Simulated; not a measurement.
# Si4La4Rh4, a composed functional: a self-consistent calculation at fixed positions

Program: an electronic-structure code (development build), plane waves with its own PAW datasets. The cell is a known structure type with other elements put in, then strained and with its atoms displaced. It was generated, and needn't be a real material.

## Input

Lengths are in Å, energies in eV and positions fractional. Keys for the starting density, mixing and convergence are left out.

```yaml
crystal:
  lattice:
    - [7.097343, -0.049782, 0.028483]
    - [-0.029459, 4.214384, -0.007016]
    - [0.032321, -0.013454, 8.059704]
  atoms:
    - { symbol: Si, position: [0.734808, 0.256878, 0.377692] }
    - { symbol: Si, position: [0.757657, 0.764141, 0.876074] }
    - { symbol: Si, position: [0.209125, 0.218877, 0.124444] }
    - { symbol: Si, position: [0.268366, 0.755237, 0.628872] }
    - { symbol: La, position: [0.987406, 0.273827, 0.668641] }
    - { symbol: La, position: [0.523513, 0.731356, 0.176219] }
    - { symbol: La, position: [0.495711, 0.242874, 0.830343] }
    - { symbol: La, position: [0.017008, 0.722949, 0.321354] }
    - { symbol: Rh, position: [0.347117, 0.258195, 0.450333] }
    - { symbol: Rh, position: [0.137967, 0.739655, 0.931102] }
    - { symbol: Rh, position: [0.842238, 0.24638, 0.055434] }
    - { symbol: Rh, position: [0.653216, 0.771214, 0.55364] }
kpoints:
  mp_grid: { grid: [3, 4, 3], shift: [0.5, 0.5, 0.0] }
magnetization:
  spin_polarized: false
scf:
  occupations: { method: cold, width: 0.0418 }
  lower_state_search: "off"
hamiltonian:
  pseudopotentials: { kind: paw }
  xc: { exchange: { rpbe: 0.54, pbe: 0.46 }, correlation: pbesol }
basis:
  ecutwfc: 420
```

## Result

- Free energy: -53293.0284 eV per cell, -4441.0857 eV per atom (its zero depends on the PAW datasets)
- Energy extrapolated to zero smearing: -53293.0275 eV per cell
- Valence electrons: 128
- k-points at the start of the run: 18
- Spin: not polarised

Electrons near each atom are the smooth valence density's integral over a sphere (radii in Å: Si 1.40, La 1.40, Rh 1.40). The spheres may overlap, only waves up to 11 Å⁻¹ are summed, and the values aren't ionic charges.

| Atom | Electrons |
|---|---|
| Si 1 | 3.46 |
| Si 2 | 3.49 |
| Si 3 | 3.36 |
| Si 4 | 3.43 |
| La 5 | 8.38 |
| La 6 | 8.34 |
| La 7 | 8.38 |
| La 8 | 8.39 |
| Rh 9 | 16.18 |
| Rh 10 | 16.18 |
| Rh 11 | 16.23 |
| Rh 12 | 16.20 |

Long-wave Fourier components of the smooth valence density, as its integral over the cell times exp(-iG·r), in electrons:

| h k l | d, Å | Re | Im |
|---|---|---|---|
| 0 0 1 | 8.059 | -0.65 | 1.27 |
| 1 0 0 | 7.097 | 1.12 | 2.13 |
| 1 0 1 | 5.347 | 19.8 | 2.36 |
| 1 0 -1 | 5.305 | 17.4 | 1.46 |
| 0 1 0 | 4.214 | -1.38 | -0.16 |
| 0 0 2 | 4.030 | 25.5 | 0.95 |
| 0 1 -1 | 3.739 | 2.69 | -1.23 |
| 0 1 1 | 3.729 | -3.50 | 1.18 |
| 1 -1 0 | 3.646 | -1.87 | 1.41 |
| 1 1 0 | 3.601 | -2.48 | 3.28 |
| 2 0 0 | 3.548 | -1.26 | -2.99 |
| 1 0 2 | 3.516 | 19.7 | 2.39 |
| 1 0 -2 | 3.492 | -21.5 | 0.41 |
| 1 -1 1 | 3.330 | -28.9 | -3.86 |

This state isn't known to be the ground state.
